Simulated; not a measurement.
# Au6Ge2Sr2, a composed functional: a self-consistent calculation at fixed positions

Program: an electronic-structure code (development build), plane waves with its own PAW datasets. The cell matches entry 4117647 of the Crystallography Open Database, at 1.029 times its volume per atom.

## Input

Lengths are in Å, energies in eV and positions fractional. Keys for the starting density, mixing and convergence are left out.

```yaml
crystal:
  lattice:
    - [6.308582, 0.0, 0.0]
    - [0.0, 6.308582, 0.0]
    - [0.0, 0.0, 5.56294]
  atoms:
    - { symbol: Au, position: [0.0, 0.5, 0.5] }
    - { symbol: Au, position: [0.0, 0.0, 0.5] }
    - { symbol: Au, position: [0.5, 0.0, 0.5] }
    - { symbol: Au, position: [0.5, 0.5, 0.5] }
    - { symbol: Au, position: [0.25, 0.25, 0.81975] }
    - { symbol: Au, position: [0.75, 0.75, 0.18025] }
    - { symbol: Ge, position: [0.25, 0.25, 0.2656] }
    - { symbol: Ge, position: [0.75, 0.75, 0.7344] }
    - { symbol: Sr, position: [0.25, 0.75, 0.0] }
    - { symbol: Sr, position: [0.75, 0.25, 0.0] }
kpoints:
  mp_grid: { grid: [2, 2, 2], shift: [0, 0, 0] }
magnetization:
  spin_polarized: false
scf:
  occupations: { method: fermi_dirac }
hamiltonian:
  pseudopotentials: { kind: paw }
  xc: { exchange: pbesol, correlation: pbesol, exx: { coeff: 0.346 } }
basis:
  ecutwfc: 420
```

## Result

The hybrid ran on the mesh above. Its free energy and density were then corrected to a 3×3×3 mesh, by adding the change that a PBEsol run showed between the two meshes.

- Free energy: -93950.5113 eV per cell, -9395.0511 eV per atom (its zero depends on the PAW datasets)
- Valence electrons: 162
- k-points at the start of the run: 6
- Spin: not polarised

Electrons near each atom are the smooth valence density's integral over a sphere (radii in Å: Au 1.40, Ge 1.40, Sr 1.40). The spheres may overlap, only waves up to 11 Å⁻¹ are summed, and the values aren't ionic charges.

| Atom | Electrons |
|---|---|
| Au 1 | 17.93 |
| Au 2 | 17.93 |
| Au 3 | 17.93 |
| Au 4 | 17.93 |
| Au 5 | 17.98 |
| Au 6 | 17.98 |
| Ge 7 | 13.16 |
| Ge 8 | 13.16 |
| Sr 9 | 7.94 |
| Sr 10 | 7.94 |

Long-wave Fourier components of the smooth valence density, as its integral over the cell times exp(-iG·r), in electrons:

| h k l | d, Å | Re | Im |
|---|---|---|---|
| 0 0 1 | 5.563 | -39.0 | 0.00 |
| 1 1 0 | 4.461 | -40.2 | 0.00 |
| 1 -1 0 | 4.461 | 40.2 | 0.00 |
| 0 1 1 | 4.172 | 4.05 | 0.00 |
| 0 1 -1 | 4.172 | -4.05 | 0.00 |
| 1 0 1 | 4.172 | 4.05 | 0.00 |
| 1 0 -1 | 4.172 | -4.05 | 0.00 |
| 1 1 1 | 3.480 | 1.43 | 0.00 |
| 1 1 -1 | 3.480 | 1.43 | 0.00 |
| 1 -1 1 | 3.480 | -1.43 | 0.00 |
| 1 -1 -1 | 3.480 | -1.43 | 0.00 |
| 0 2 0 | 3.154 | -4.95 | 0.00 |
| 2 0 0 | 3.154 | -4.95 | 0.00 |
| 0 0 2 | 2.781 | 20.0 | 0.00 |

This state isn't known to be the ground state.
